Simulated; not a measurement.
# SeMgF3, PBE: a self-consistent calculation at fixed positions

Program: an electronic-structure code (development build), plane waves with its own PAW datasets. The cell is a known structure type with other elements put in, then strained and with its atoms displaced. It was generated, and needn't be a real material.

## Input

Lengths are in Å, energies in eV and positions fractional. Keys for the starting density, mixing and convergence are left out.

```yaml
crystal:
  lattice:
    - [3.845765, -0.021329, 0.024839]
    - [-0.021329, 3.760391, -0.036815]
    - [0.024839, -0.036815, 3.726015]
  atoms:
    - { symbol: Se, position: [0.491426, 0.470816, 0.482501] }
    - { symbol: Mg, position: [0.038863, 0.008612, 0.021945] }
    - { symbol: F, position: [0.50956, 0.041169, 0.978563] }
    - { symbol: F, position: [0.987685, 0.51161, 0.017394] }
    - { symbol: F, position: [0.005521, 0.993279, 0.490632] }
kpoints:
  mp_grid: { grid: [5, 5, 5], shift: [0.0, 0.5, 0.5] }
magnetization:
  spin_polarized: false
scf:
  occupations: { method: fermi_dirac }
  lower_state_search: "off"
hamiltonian:
  pseudopotentials: { kind: paw }
  xc: pbe
basis:
  ecutwfc: 420
```

## Result

- Free energy: -9817.8198 eV per cell, -1963.5640 eV per atom (its zero depends on the PAW datasets)
- Energy extrapolated to zero smearing: -9817.7523 eV per cell
- Valence electrons: 47
- k-points at the start of the run: 63
- Spin: not polarised

Electrons near each atom are the smooth valence density's integral over a sphere (radii in Å: Se 1.40, Mg 1.40, F 0.96). The spheres may overlap, only waves up to 11 Å⁻¹ are summed, and the values aren't ionic charges.

| Atom | Electrons |
|---|---|
| Se 1 | 14.53 |
| Mg 2 | 11.04 |
| F 3 | 6.74 |
| F 4 | 6.76 |
| F 5 | 6.78 |

Long-wave Fourier components of the smooth valence density, as its integral over the cell times exp(-iG·r), in electrons:

| h k l | d, Å | Re | Im |
|---|---|---|---|
| 1 0 0 | 3.845 | 1.40 | -1.94 |
| 0 1 0 | 3.760 | 1.60 | -3.45 |
| 0 0 1 | 3.725 | 1.49 | -2.60 |
| 1 -1 0 | 2.703 | 11.6 | -4.76 |
| 1 0 1 | 2.693 | 11.0 | -1.60 |
| 1 1 0 | 2.674 | 11.3 | 1.95 |
| 0 1 -1 | 2.672 | 11.1 | -0.74 |
| 1 0 -1 | 2.658 | 11.5 | 1.14 |
| 0 1 1 | 2.621 | 11.0 | 1.32 |
| 1 -1 1 | 2.212 | -15.8 | -3.39 |
| 1 1 -1 | 2.177 | -15.0 | -0.41 |
| 1 1 1 | 2.167 | -15.3 | -4.49 |
| 1 -1 -1 | 2.164 | -14.9 | 0.88 |
| 2 0 0 | 1.923 | 23.8 | -1.96 |

This state isn't known to be the ground state.
